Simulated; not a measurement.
# Tl4Pd2Sr2, a composed functional: a self-consistent calculation at fixed positions

Program: an electronic-structure code (development build), plane waves with its own PAW datasets. The cell is strained, with displaced atoms. It was generated, and needn't be a real material.

## Input

Lengths are in Å, energies in eV and positions fractional. Keys for the starting density, mixing and convergence are left out.

```yaml
crystal:
  lattice:
    - [4.460798, -0.009327, -0.15843]
    - [2.241818, -5.402563, -0.026283]
    - [0.287118, 0.078359, -7.958229]
  atoms:
    - { symbol: Tl, position: [0.119933, 0.736066, 0.445993] }
    - { symbol: Tl, position: [0.883487, 0.268498, 0.94112] }
    - { symbol: Tl, position: [0.879688, 0.295897, 0.553139] }
    - { symbol: Tl, position: [0.189621, 0.699836, 0.073177] }
    - { symbol: Pd, position: [0.26322, 0.459729, 0.7507] }
    - { symbol: Pd, position: [0.723092, 0.549955, 0.254562] }
    - { symbol: Sr, position: [0.445009, 0.132998, 0.24595] }
    - { symbol: Sr, position: [0.574556, 0.873055, 0.734158] }
kpoints:
  mp_grid: { grid: [3, 2, 2], shift: [0, 0, 0] }
magnetization:
  spin_polarized: false
scf:
  occupations: { method: fermi_dirac }
hamiltonian:
  pseudopotentials: { kind: paw }
  xc: { exchange: pbesol, correlation: pbesol, exx: { coeff: 0.152 } }
basis:
  ecutwfc: 420
```

## Result

The hybrid ran on the mesh above. Its free energy and density were then corrected to a 5×4×3 mesh, by adding the change that a PBEsol run showed between the two meshes.

- Free energy: -66131.2255 eV per cell, -8266.4032 eV per atom (its zero depends on the PAW datasets)
- Valence electrons: 108
- k-points at the start of the run: 8
- Spin: not polarised

Electrons near each atom are the smooth valence density's integral over a sphere (radii in Å: Tl 1.40, Pd 1.40, Sr 1.40). The spheres may overlap, only waves up to 11 Å⁻¹ are summed, and the values aren't ionic charges.

| Atom | Electrons |
|---|---|
| Tl 1 | 11.44 |
| Tl 2 | 11.39 |
| Tl 3 | 11.42 |
| Tl 4 | 11.41 |
| Pd 5 | 17.35 |
| Pd 6 | 17.40 |
| Sr 7 | 8.07 |
| Sr 8 | 8.07 |

Long-wave Fourier components of the smooth valence density, as its integral over the cell times exp(-iG·r), in electrons:

| h k l | d, Å | Re | Im |
|---|---|---|---|
| 0 0 1 | 7.942 | -1.74 | -1.05 |
| 0 1 0 | 5.397 | -28.3 | 0.67 |
| 0 1 -1 | 4.506 | -12.5 | -2.02 |
| 0 1 1 | 4.423 | 11.8 | -1.58 |
| 1 1 0 | 4.123 | 6.08 | -1.70 |
| 1 0 0 | 4.108 | 8.38 | -1.79 |
| 0 0 2 | 3.971 | -14.2 | -1.59 |
| 1 0 1 | 3.764 | 10.4 | -0.24 |
| 1 1 1 | 3.751 | -10.3 | -2.33 |
| 1 1 -1 | 3.575 | 14.7 | 2.19 |
| 1 0 -1 | 3.544 | -15.2 | -4.71 |
| 0 1 -2 | 3.229 | 10.8 | -2.03 |
| 0 1 2 | 3.168 | 14.5 | -0.96 |
| 1 0 2 | 2.966 | 21.8 | 1.60 |

This state isn't known to be the ground state.
